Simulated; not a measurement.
# VCl2, CAM-B3LYP: a self-consistent calculation at fixed positions

Program: an electronic-structure code (development build), plane waves with its own PAW datasets. The cell is a known structure type with other elements put in, at an estimated volume. It was generated, and needn't be a real material.

## Input

Lengths are in Å, energies in eV and positions fractional. Keys for the starting density, mixing and convergence are left out.

```yaml
crystal:
  lattice:
    - [0.01457375, -1.9004128, 3.08303487]
    - [1.03953162, -1.59096099, -3.08303487]
    - [5.26951591, 1.59096099, 3.08303487]
  atoms:
    - { symbol: V, position: [0.0, 0.0, 0.0], spin: 2.0 }
    - { symbol: Cl, position: [0.75, 0.25, 0.75] }
    - { symbol: Cl, position: [0.25, 0.75, 0.25] }
kpoints:
  mp_grid: { grid: [4, 4, 2], shift: [0, 0, 0] }
magnetization:
  spin_polarized: true
scf:
  occupations: { method: methfessel_paxton, width: 0.2397 }
hamiltonian:
  pseudopotentials: { kind: paw }
  xc: cam_b3lyp
basis:
  ecutwfc: 420
```

## Result

The hybrid ran on the mesh above. Its free energy and density were then corrected to a 6×6×3 mesh, by adding the change that a BLYP run showed between the two meshes.

- Free energy: -5093.1357 eV per cell, -1697.7119 eV per atom (its zero depends on the PAW datasets)
- Valence electrons: 27
- k-points at the start of the run: 14
- Spin: collinear
- Total spin moment of the cell: about 3.0 μB

Electrons near each atom are the smooth valence density's integral over a sphere (radii in Å: V 1.40, Cl 1.28). The spheres may overlap, only waves up to 11 Å⁻¹ are summed, and the values aren't ionic charges. The spin moments are the program's own, from other spheres that don't overlap.

| Atom | Electrons | Spin moment, μB |
|---|---|---|
| V 1 | 11.77 | 2.58 |
| Cl 2 | 6.27 | 0.01 |
| Cl 3 | 6.27 | 0.01 |

Long-wave Fourier components of the smooth valence density, as the integral over the cell of the density times exp(-iG·r), in electrons:

| h k l | d, Å | Re | Im |
|---|---|---|---|
| 0 0 1 | 5.951 | 11.2 | 0.00 |
| 1 0 0 | 3.103 | 8.50 | 0.00 |
| 0 1 0 | 3.103 | 8.50 | 0.00 |
| 1 -1 1 | 3.083 | 8.46 | 0.00 |
| 0 0 2 | 2.975 | 1.38 | 0.00 |
| 1 0 1 | 2.972 | 1.33 | 0.00 |
| 0 1 -1 | 2.972 | 1.33 | 0.00 |
| 1 -1 0 | 2.951 | 1.36 | 0.00 |
| 1 0 -1 | 2.573 | 12.9 | 0.00 |
| 0 1 1 | 2.573 | 12.9 | 0.00 |
| 1 -1 2 | 2.564 | 12.8 | 0.00 |
| 0 1 -2 | 2.364 | 6.82 | 0.00 |
| 1 0 2 | 2.364 | 6.82 | 0.00 |
| 1 -1 -1 | 2.351 | 6.79 | 0.00 |

This state isn't known to be the ground state. The atoms' spin moments are those before the correction to the finer mesh.
